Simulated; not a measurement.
# PK, r2SCAN: a self-consistent calculation at fixed positions

Program: an electronic-structure code (development build), plane waves with its own PAW datasets. The system is an isolated atom, molecule or cluster in a periodic box.

## Input

Lengths are in Å, energies in eV and positions fractional. Keys for the starting density, mixing and convergence are left out.

```yaml
crystal:
  lattice:
    - [8.322384, 0.0, 0.0]
    - [0.0, 10.979162, 0.0]
    - [0.0, 0.0, 8.608234]
  atoms:
    - { symbol: P, position: [0.48443111, 0.613026184, 0.461182492], spin: 2.0 }
    - { symbol: K, position: [0.51556889, 0.386973816, 0.538817508] }
kpoints:
  mp_grid: { grid: [1, 1, 1], shift: [0.0, 0.0, 0.0] }
magnetization:
  spin_polarized: true
scf:
  occupations: { method: gaussian, width: 0.0192 }
hamiltonian:
  pseudopotentials: { kind: paw }
  xc: r2scan
basis:
  ecutwfc: 500
```

## Result

- Free energy: -2298.4190 eV per cell, -1149.2095 eV per atom (its zero depends on the PAW datasets)
- Energy extrapolated to zero smearing: -2298.4190 eV per cell
- Valence electrons: 14
- k-points at the start of the run: 1
- Spin: collinear
- Total spin moment of the cell: about 2.0 μB

Electrons near each atom are the smooth valence density's integral over a sphere (radii in Å: P 1.39, K 1.40). The spheres may overlap, only waves up to 11 Å⁻¹ are summed, and the values aren't ionic charges. The spin moments are the program's own, from other spheres that don't overlap.

| Atom | Electrons | Spin moment, μB |
|---|---|---|
| P 1 | 4.03 | 0.97 |
| K 2 | 7.90 | 0.04 |

Long-wave Fourier components of the smooth valence density, as its integral over the cell times exp(-iG·r), in electrons:

| h k l | d, Å | Re | Im |
|---|---|---|---|
| 0 1 0 | 10.979 | -10.0 | -1.83 |
| 0 0 1 | 8.608 | -12.3 | 0.69 |
| 1 0 0 | 8.322 | -12.6 | 0.28 |
| 0 1 1 | 6.774 | 10.5 | 1.46 |
| 0 1 -1 | 6.774 | 7.03 | 2.37 |
| 1 1 0 | 6.632 | 9.72 | 1.79 |
| 1 -1 0 | 6.632 | 8.30 | -2.16 |
| 1 0 1 | 5.983 | 10.8 | -1.05 |
| 1 0 -1 | 5.983 | 11.4 | 0.45 |
| 0 2 0 | 5.490 | 1.80 | 3.18 |
| 1 1 1 | 5.254 | -9.94 | -1.24 |
| 1 1 -1 | 5.254 | -7.20 | -2.37 |
| 1 -1 1 | 5.254 | -5.47 | 2.68 |
| 1 -1 -1 | 5.254 | -9.14 | 1.76 |

This state isn't known to be the ground state.
